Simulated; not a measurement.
# Ga4Ba, a composed functional: a self-consistent calculation at fixed positions

Program: an electronic-structure code (development build), plane waves with its own PAW datasets. The cell is strained, with displaced atoms. It was generated, and needn't be a real material.

## Input

Lengths are in Å, energies in eV and positions fractional. Keys for the starting density, mixing and convergence are left out.

```yaml
crystal:
  lattice:
    - [0.017249, 4.646048, 0.005858]
    - [4.641065, 0.017249, -0.029468]
    - [2.364085, 2.324705, -5.524933]
  atoms:
    - { symbol: Ga, position: [0.783931, 0.238785, 0.495186] }
    - { symbol: Ga, position: [0.292524, 0.770831, 0.487176] }
    - { symbol: Ga, position: [0.410718, 0.351032, 0.230464] }
    - { symbol: Ga, position: [0.607495, 0.611029, 0.732582] }
    - { symbol: Ba, position: [0.992665, 0.988341, 0.027317] }
kpoints:
  mp_grid: { grid: [4, 4, 3], shift: [0.5, 0.0, 0.0] }
magnetization:
  spin_polarized: false
scf:
  occupations: { method: fermi_dirac }
  lower_state_search: "off"
hamiltonian:
  pseudopotentials: { kind: paw }
  xc: { exchange: { b88: 0.63, rpw86: 0.37 }, correlation: pbe }
basis:
  ecutwfc: 420
```

## Result

- Free energy: -21188.5435 eV per cell, -4237.7087 eV per atom (its zero depends on the PAW datasets)
- Energy extrapolated to zero smearing: -21188.5147 eV per cell
- Valence electrons: 62
- k-points at the start of the run: 24
- Spin: not polarised

Electrons near each atom are the smooth valence density's integral over a sphere (radii in Å: Ga 1.40, Ba 1.40). The spheres may overlap, only waves up to 11 Å⁻¹ are summed, and the values aren't ionic charges.

| Atom | Electrons |
|---|---|
| Ga 1 | 11.96 |
| Ga 2 | 11.99 |
| Ga 3 | 12.02 |
| Ga 4 | 12.05 |
| Ba 5 | 7.38 |

Long-wave Fourier components of the smooth valence density, as the integral over the cell of the density times exp(-iG·r), in electrons:

| h k l | d, Å | Re | Im |
|---|---|---|---|
| 0 0 1 | 5.513 | -15.9 | -2.45 |
| 0 1 1 | 4.297 | -11.3 | -4.26 |
| 1 0 0 | 4.285 | -12.4 | 1.41 |
| 1 0 1 | 4.277 | -6.90 | -1.46 |
| 0 1 0 | 4.258 | -6.84 | -1.39 |
| 1 1 1 | 3.296 | 3.99 | 7.22 |
| 1 -1 0 | 3.271 | 3.67 | 0.58 |
| 0 1 2 | 2.899 | 15.2 | 3.39 |
| 1 0 -1 | 2.886 | 14.1 | -1.34 |
| 1 0 2 | 2.879 | 17.6 | 1.54 |
| 0 1 -1 | 2.864 | 13.6 | 0.99 |
| 1 1 2 | 2.838 | 18.2 | -4.09 |
| 1 -1 -1 | 2.827 | 23.4 | -5.23 |
| 1 1 0 | 2.820 | 22.1 | -4.16 |

This state isn't known to be the ground state.
